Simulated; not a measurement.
# O2, RPBE: a self-consistent calculation at fixed positions

Program: an electronic-structure code (development build), plane waves with its own PAW datasets. The system is an isolated atom, molecule or cluster in a periodic box.

## Input

Lengths are in Å, energies in eV and positions fractional. Keys for the starting density, mixing and convergence are left out.

```yaml
crystal:
  lattice:
    - [10.363185, 0.0, 0.0]
    - [0.0, 9.276436, 0.0]
    - [0.0, 0.0, 10.23811]
  atoms:
    - { symbol: O, position: [0.224291, 0.714055, 0.564643] }
    - { symbol: O, position: [0.238566, 0.792371, 0.427013] }
kpoints:
  mp_grid: { grid: [1, 1, 1], shift: [0.0, 0.0, 0.0] }
magnetization:
  spin_polarized: false
scf:
  occupations: { method: fermi_dirac, width: 0.013 }
  lower_state_search: "off"
hamiltonian:
  pseudopotentials: { kind: paw }
  xc: rpbe
basis:
  ecutwfc: 420
```

## Result

- Free energy: -1130.6023 eV per cell, -565.3011 eV per atom (its zero depends on the PAW datasets)
- Energy extrapolated to zero smearing: -1130.5843 eV per cell
- Valence electrons: 12
- k-points at the start of the run: 1
- Spin: not polarised

Electrons near each atom are the smooth valence density's integral over a sphere (radii in Å: O 0.95). The spheres may overlap, only waves up to 11 Å⁻¹ are summed, and the values aren't ionic charges.

| Atom | Electrons |
|---|---|
| O 1 | 5.18 |
| O 2 | 5.18 |

Long-wave Fourier components of the smooth valence density, as its integral over the cell times exp(-iG·r), in electrons:

| h k l | d, Å | Re | Im |
|---|---|---|---|
| 1 0 0 | 10.363 | 1.35 | -11.5 |
| 0 0 1 | 10.238 | -10.5 | -0.28 |
| 0 1 0 | 9.276 | 0.23 | 11.2 |
| 1 0 1 | 7.283 | -1.48 | 10.3 |
| 1 0 -1 | 7.283 | -0.90 | 9.95 |
| 1 1 0 | 6.912 | 10.6 | 1.03 |
| 1 -1 0 | 6.912 | -10.8 | -1.49 |
| 0 1 1 | 6.874 | 0.07 | -10.9 |
| 0 1 -1 | 6.874 | -0.40 | -8.69 |
| 1 1 1 | 5.729 | -10.6 | -1.31 |
| 1 1 -1 | 5.729 | -8.10 | -0.57 |
| 1 -1 1 | 5.729 | 8.60 | 1.42 |
| 1 -1 -1 | 5.729 | 10.4 | 1.16 |
| 2 0 0 | 5.182 | -10.2 | -2.43 |

This state isn't known to be the ground state.
